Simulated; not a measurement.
# Co4Dy2, PBE: a self-consistent calculation at fixed positions

Program: an electronic-structure code (development build), plane waves with its own PAW datasets. The cell is a known structure type with other elements put in, then strained and with its atoms displaced. It was generated, and needn't be a real material.

## Input

Lengths are in Å, energies in eV and positions fractional. Keys for the starting density, mixing and convergence are left out.

```yaml
crystal:
  lattice:
    - [5.13055, -0.063751, -0.017036]
    - [-2.620485, 4.547812, -0.009659]
    - [0.022839, -3.02783, 4.20643]
  atoms:
    - { symbol: Co, position: [0.490232, 0.977342, 0.993766] }
    - { symbol: Co, position: [0.013191, 0.512379, 0.002075] }
    - { symbol: Co, position: [0.505454, 0.516654, 0.999572] }
    - { symbol: Co, position: [0.485521, 0.023405, 0.519367] }
    - { symbol: Dy, position: [0.119858, 0.233659, 0.357239] }
    - { symbol: Dy, position: [0.881842, 0.76251, 0.635252] }
kpoints:
  mp_grid: { grid: [4, 5, 4], shift: [0.5, 0.5, 0.0] }
magnetization:
  spin_polarized: false
scf:
  occupations: { method: fermi_dirac }
  lower_state_search: "off"
hamiltonian:
  pseudopotentials: { kind: paw }
  xc: pbe
basis:
  ecutwfc: 420
```

## Result

- Free energy: -41708.6446 eV per cell, -6951.4408 eV per atom (its zero depends on the PAW datasets)
- Energy extrapolated to zero smearing: -41707.7970 eV per cell
- Valence electrons: 108
- k-points at the start of the run: 40
- Spin: not polarised

Electrons near each atom are the smooth valence density's integral over a sphere (radii in Å: Co 1.39, Dy 1.40). The spheres may overlap, only waves up to 11 Å⁻¹ are summed, and the values aren't ionic charges.

| Atom | Electrons |
|---|---|
| Co 1 | 16.65 |
| Co 2 | 16.66 |
| Co 3 | 16.66 |
| Co 4 | 16.64 |
| Dy 5 | 18.06 |
| Dy 6 | 18.06 |

Long-wave Fourier components of the smooth valence density, as its integral over the cell times exp(-iG·r), in electrons:

| h k l | d, Å | Re | Im |
|---|---|---|---|
| 0 1 -1 | 4.261 | -7.14 | 4.12 |
| 1 -1 0 | 4.246 | -5.58 | -1.56 |
| 0 0 1 | 4.194 | 9.25 | 1.71 |
| 1 0 0 | 4.152 | -6.31 | -3.02 |
| 1 -1 1 | 3.661 | 0.90 | 3.46 |
| 0 1 0 | 3.654 | 2.44 | 2.49 |
| 1 0 -1 | 3.630 | 1.11 | 2.12 |
| 1 -2 1 | 2.624 | 22.7 | 3.69 |
| 0 1 -2 | 2.591 | -22.4 | 4.54 |
| 1 -1 -1 | 2.582 | -22.9 | 7.07 |
| 1 1 -1 | 2.568 | 22.4 | -1.44 |
| 2 -1 0 | 2.565 | 21.7 | 3.59 |
| 1 0 1 | 2.550 | -22.0 | -2.65 |
| 1 -2 2 | 2.228 | -33.9 | -1.58 |

This state isn't known to be the ground state.
